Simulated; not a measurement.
# Na6Ge6Au6P6Lu3Pt6, revPBE: a self-consistent calculation at fixed positions

Program: an electronic-structure code (development build), plane waves with its own PAW datasets. The cell is a stack of two films. It was generated, and needn't be a real material.

## Input

Lengths are in Å, energies in eV and positions fractional. Keys for the starting density, mixing and convergence are left out.

```yaml
crystal:
  lattice:
    - [4.308561, -0.011219, 0.052468]
    - [2.140316, 5.562664, -0.007617]
    - [0.344906, -0.178774, 29.569346]
  atoms:
    - { symbol: Na, position: [0.462631, 0.490144, 0.037364] }
    - { symbol: Na, position: [0.96508, 0.46557, 0.224844] }
    - { symbol: Na, position: [0.473657, 0.405415, 0.396477] }
    - { symbol: Na, position: [0.237191, 0.826379, 0.154031] }
    - { symbol: Na, position: [0.763399, 0.803392, 0.34076] }
    - { symbol: Na, position: [0.320547, 0.759761, 0.517171] }
    - { symbol: Ge, position: [0.190928, 0.092382, 0.039525] }
    - { symbol: Ge, position: [0.704562, 0.041264, 0.235774] }
    - { symbol: Ge, position: [0.178492, 0.01232, 0.412732] }
    - { symbol: Ge, position: [0.012602, 0.386684, 0.11091] }
    - { symbol: Ge, position: [0.485167, 0.384798, 0.29604] }
    - { symbol: Ge, position: [0.953597, 0.355512, 0.489674] }
    - { symbol: Au, position: [0.550384, 0.250654, 0.148186] }
    - { symbol: Au, position: [0.047287, 0.255531, 0.336111] }
    - { symbol: Au, position: [0.566304, 0.155418, 0.525135] }
    - { symbol: Au, position: [0.711439, 0.876186, 0.064962] }
    - { symbol: Au, position: [0.274328, 0.844785, 0.259384] }
    - { symbol: Au, position: [0.794958, 0.844336, 0.447617] }
    - { symbol: P, position: [0.939932, 0.036533, 0.666685] }
    - { symbol: P, position: [0.810833, 0.346858, 0.803605] }
    - { symbol: P, position: [0.714457, 0.595104, 0.927622] }
    - { symbol: P, position: [0.119939, 0.588229, 0.705487] }
    - { symbol: P, position: [0.059483, 0.875647, 0.833755] }
    - { symbol: P, position: [0.884046, 0.172146, 0.974387] }
    - { symbol: Lu, position: [0.658452, 0.650029, 0.618569] }
    - { symbol: Lu, position: [0.432082, 0.934264, 0.745681] }
    - { symbol: Lu, position: [0.3917, 0.201506, 0.882472] }
    - { symbol: Pt, position: [0.936202, 0.063258, 0.572954] }
    - { symbol: Pt, position: [0.737656, 0.361743, 0.711115] }
    - { symbol: Pt, position: [0.625976, 0.638521, 0.851302] }
    - { symbol: Pt, position: [0.37181, 0.227195, 0.652191] }
    - { symbol: Pt, position: [0.086666, 0.545795, 0.78079] }
    - { symbol: Pt, position: [0.042777, 0.829007, 0.92061] }
kpoints:
  mp_grid: { grid: [5, 3, 1], shift: [0.5, 0.5, 0.0] }
magnetization:
  spin_polarized: false
scf:
  occupations: { method: gaussian, width: 0.0256 }
  lower_state_search: "off"
hamiltonian:
  pseudopotentials: { kind: paw }
  xc: revpbe
basis:
  ecutwfc: 420
```

## Result

- Free energy: -237654.7737 eV per cell, -7201.6598 eV per atom (its zero depends on the PAW datasets)
- Energy extrapolated to zero smearing: -237654.7686 eV per cell
- Valence electrons: 465
- k-points at the start of the run: 8
- Spin: not polarised

Electrons near each atom are the smooth valence density's integral over a sphere (radii in Å: Na 1.40, Ge 1.40, Au 1.40, P 1.39, Lu 1.40, Pt 1.40). The spheres may overlap, only waves up to 11 Å⁻¹ are summed, and the values aren't ionic charges.

| Atom | Electrons |
|---|---|
| Na 1 | 8.30 |
| Na 2 | 8.28 |
| Na 3 | 8.30 |
| Na 4 | 8.23 |
| Na 5 | 8.26 |
| Na 6 | 8.46 |
| Ge 7 | 13.12 |
| Ge 8 | 12.96 |
| Ge 9 | 12.89 |
| Ge 10 | 12.89 |
| Ge 11 | 12.95 |
| Ge 12 | 12.71 |
| Au 13 | 17.87 |
| Au 14 | 17.94 |
| Au 15 | 18.45 |
| Au 16 | 17.85 |
| Au 17 | 17.88 |
| Au 18 | 17.87 |
| P 19 | 4.89 |
| P 20 | 5.45 |
| P 21 | 4.66 |
| P 22 | 4.87 |
| P 23 | 4.61 |
| P 24 | 4.38 |
| Lu 25 | 22.55 |
| Lu 26 | 22.66 |
| Lu 27 | 22.61 |
| Pt 28 | 17.42 |
| Pt 29 | 17.21 |
| Pt 30 | 17.38 |
| Pt 31 | 17.03 |
| Pt 32 | 17.47 |
| Pt 33 | 17.01 |

Long-wave Fourier components of the smooth valence density, as its integral over the cell times exp(-iG·r), in electrons:

| h k l | d, Å | Re | Im |
|---|---|---|---|
| 0 0 1 | 29.561 | -20.6 | 20.9 |
| 0 0 2 | 14.781 | -22.3 | -4.67 |
| 0 0 3 | 9.854 | -12.9 | -2.31 |
| 0 0 4 | 7.390 | -10.3 | -18.6 |
| 0 0 5 | 5.912 | -46.1 | -23.8 |
| 0 1 0 | 5.568 | 33.9 | -26.8 |
| 0 1 -1 | 5.484 | 7.22 | 27.7 |
| 0 1 1 | 5.460 | -24.7 | -6.67 |
| 0 1 -2 | 5.231 | 47.7 | 1.05 |
| 0 1 2 | 5.190 | 13.0 | -1.36 |
| 0 0 6 | 4.927 | -34.5 | -15.7 |
| 0 1 -3 | 4.873 | -0.43 | -14.2 |
| 0 1 3 | 4.823 | -4.48 | 1.48 |
| 0 1 -4 | 4.473 | 22.3 | 8.03 |

This state isn't known to be the ground state.
